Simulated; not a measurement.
# Ni4Dy4Sn4, PBE: a self-consistent calculation at fixed positions

Program: an electronic-structure code (development build), plane waves with its own PAW datasets. The cell is a known structure type with other elements put in, then strained and with its atoms displaced. It was generated, and needn't be a real material.

## Input

Lengths are in Å, energies in eV and positions fractional. Keys for the starting density, mixing and convergence are left out.

```yaml
crystal:
  lattice:
    - [7.087657, -0.014712, -0.035172]
    - [-0.009206, 4.4678, 0.009204]
    - [-0.037835, 0.015822, 7.647617]
  atoms:
    - { symbol: Ni, position: [0.205566, 0.233964, 0.100472] }
    - { symbol: Ni, position: [0.285637, 0.72434, 0.585405] }
    - { symbol: Ni, position: [0.70513, 0.268569, 0.408993] }
    - { symbol: Ni, position: [0.796837, 0.750352, 0.918735] }
    - { symbol: Dy, position: [0.997915, 0.241482, 0.71226] }
    - { symbol: Dy, position: [0.476338, 0.754359, 0.20748] }
    - { symbol: Dy, position: [0.519606, 0.248462, 0.802321] }
    - { symbol: Dy, position: [0.003781, 0.747421, 0.292184] }
    - { symbol: Sn, position: [0.305577, 0.23785, 0.424281] }
    - { symbol: Sn, position: [0.21711, 0.748115, 0.911543] }
    - { symbol: Sn, position: [0.799777, 0.24697, 0.090118] }
    - { symbol: Sn, position: [0.702152, 0.722346, 0.58353] }
kpoints:
  mp_grid: { grid: [3, 4, 3], shift: [0.5, 0.0, 0.5] }
magnetization:
  spin_polarized: false
scf:
  occupations: { method: fermi_dirac }
  lower_state_search: "off"
hamiltonian:
  pseudopotentials: { kind: paw }
  xc: pbe
basis:
  ecutwfc: 420
```

## Result

- Free energy: -89869.6817 eV per cell, -7489.1401 eV per atom (its zero depends on the PAW datasets)
- Energy extrapolated to zero smearing: -89868.1152 eV per cell
- Valence electrons: 208
- k-points at the start of the run: 19
- Spin: not polarised

Electrons near each atom are the smooth valence density's integral over a sphere (radii in Å: Ni 1.38, Dy 1.40, Sn 1.40). The spheres may overlap, only waves up to 11 Å⁻¹ are summed, and the values aren't ionic charges.

| Atom | Electrons |
|---|---|
| Ni 1 | 17.62 |
| Ni 2 | 17.67 |
| Ni 3 | 17.67 |
| Ni 4 | 17.61 |
| Dy 5 | 17.94 |
| Dy 6 | 17.97 |
| Dy 7 | 17.96 |
| Dy 8 | 17.94 |
| Sn 9 | 12.52 |
| Sn 10 | 12.49 |
| Sn 11 | 12.52 |
| Sn 12 | 12.48 |

Long-wave Fourier components of the smooth valence density, as its integral over the cell times exp(-iG·r), in electrons:

| h k l | d, Å | Re | Im |
|---|---|---|---|
| 0 0 1 | 7.647 | 0.53 | -2.03 |
| 1 0 0 | 7.087 | -0.13 | -1.12 |
| 1 0 -1 | 5.224 | 11.9 | 1.22 |
| 1 0 1 | 5.173 | 4.14 | 1.37 |
| 0 1 0 | 4.468 | -2.54 | -0.12 |
| 0 1 1 | 3.865 | 10.6 | -1.83 |
| 0 1 -1 | 3.851 | 0.86 | 1.77 |
| 0 0 2 | 3.824 | -5.13 | 0.58 |
| 1 -1 0 | 3.787 | -3.36 | -3.46 |
| 1 1 0 | 3.772 | 6.80 | -2.15 |
| 2 0 0 | 3.544 | -26.0 | 1.73 |
| 1 -1 -1 | 3.405 | 17.9 | 0.35 |
| 1 1 -1 | 3.386 | -14.7 | -2.04 |
| 1 -1 1 | 3.381 | 12.5 | 2.40 |

This state isn't known to be the ground state.
